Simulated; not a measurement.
# TlClO4, PBEsol: a self-consistent calculation at fixed positions

Program: an electronic-structure code (development build), plane waves with its own PAW datasets. The cell is a known structure type with other elements put in, at an estimated volume. It was generated, and needn't be a real material.

## Input

Lengths are in Å, energies in eV and positions fractional. Keys for the starting density, mixing and convergence are left out.

```yaml
crystal:
  lattice:
    - [-2.572798, 2.572798, 3.487961]
    - [2.572798, -2.572798, 3.487961]
    - [2.572798, 2.572798, -3.487961]
  atoms:
    - { symbol: Tl, position: [0.5, 0.5, 0.0] }
    - { symbol: Cl, position: [0.0, 0.0, 0.0] }
    - { symbol: O, position: [0.2912, 0.2912, 0.3306] }
    - { symbol: O, position: [0.7088, 0.0394, 0.0] }
    - { symbol: O, position: [0.9606, 0.9606, 0.6694] }
    - { symbol: O, position: [0.0394, 0.7088, 0.0] }
kpoints:
  mp_grid: { grid: [4, 4, 5], shift: [0.0, 0.0, 0.0] }
magnetization:
  spin_polarized: false
scf:
  occupations: { method: fermi_dirac }
  lower_state_search: "off"
hamiltonian:
  pseudopotentials: { kind: paw }
  xc: pbesol
basis:
  ecutwfc: 420
```

## Result

- Free energy: -14591.0775 eV per cell, -2431.8462 eV per atom (its zero depends on the PAW datasets)
- Energy extrapolated to zero smearing: -14591.0775 eV per cell
- Valence electrons: 44
- k-points at the start of the run: 27
- Spin: not polarised

Electrons near each atom are the smooth valence density's integral over a sphere (radii in Å: Tl 1.40, Cl 1.28, O 0.95). The spheres may overlap, only waves up to 11 Å⁻¹ are summed, and the values aren't ionic charges.

| Atom | Electrons |
|---|---|
| Tl 1 | 11.21 |
| Cl 2 | 10.07 |
| O 3 | 5.85 |
| O 4 | 5.85 |
| O 5 | 5.85 |
| O 6 | 5.85 |

Long-wave Fourier components of the smooth valence density, as its integral over the cell times exp(-iG·r), in electrons:

| h k l | d, Å | Re | Im |
|---|---|---|---|
| 0 1 0 | 4.141 | 2.60 | 0.00 |
| 0 1 -1 | 4.141 | 2.60 | 0.00 |
| 1 0 0 | 4.141 | 2.60 | 0.00 |
| 1 0 -1 | 4.141 | 2.60 | 0.00 |
| 0 0 1 | 3.639 | 17.1 | 0.00 |
| 1 -1 0 | 3.639 | 17.1 | 0.00 |
| 1 1 -1 | 3.488 | 11.5 | 0.00 |
| 1 -1 1 | 2.573 | 0.63 | 0.00 |
| 1 -1 -1 | 2.573 | 0.63 | 0.00 |
| 0 2 -1 | 2.518 | 7.84 | -11.5 |
| 1 1 0 | 2.518 | 7.84 | 11.5 |
| 1 1 -2 | 2.518 | 7.84 | 11.5 |
| 2 0 -1 | 2.518 | 7.84 | -11.5 |
| 0 1 1 | 2.185 | -5.23 | 7.22 |

This state isn't known to be the ground state.
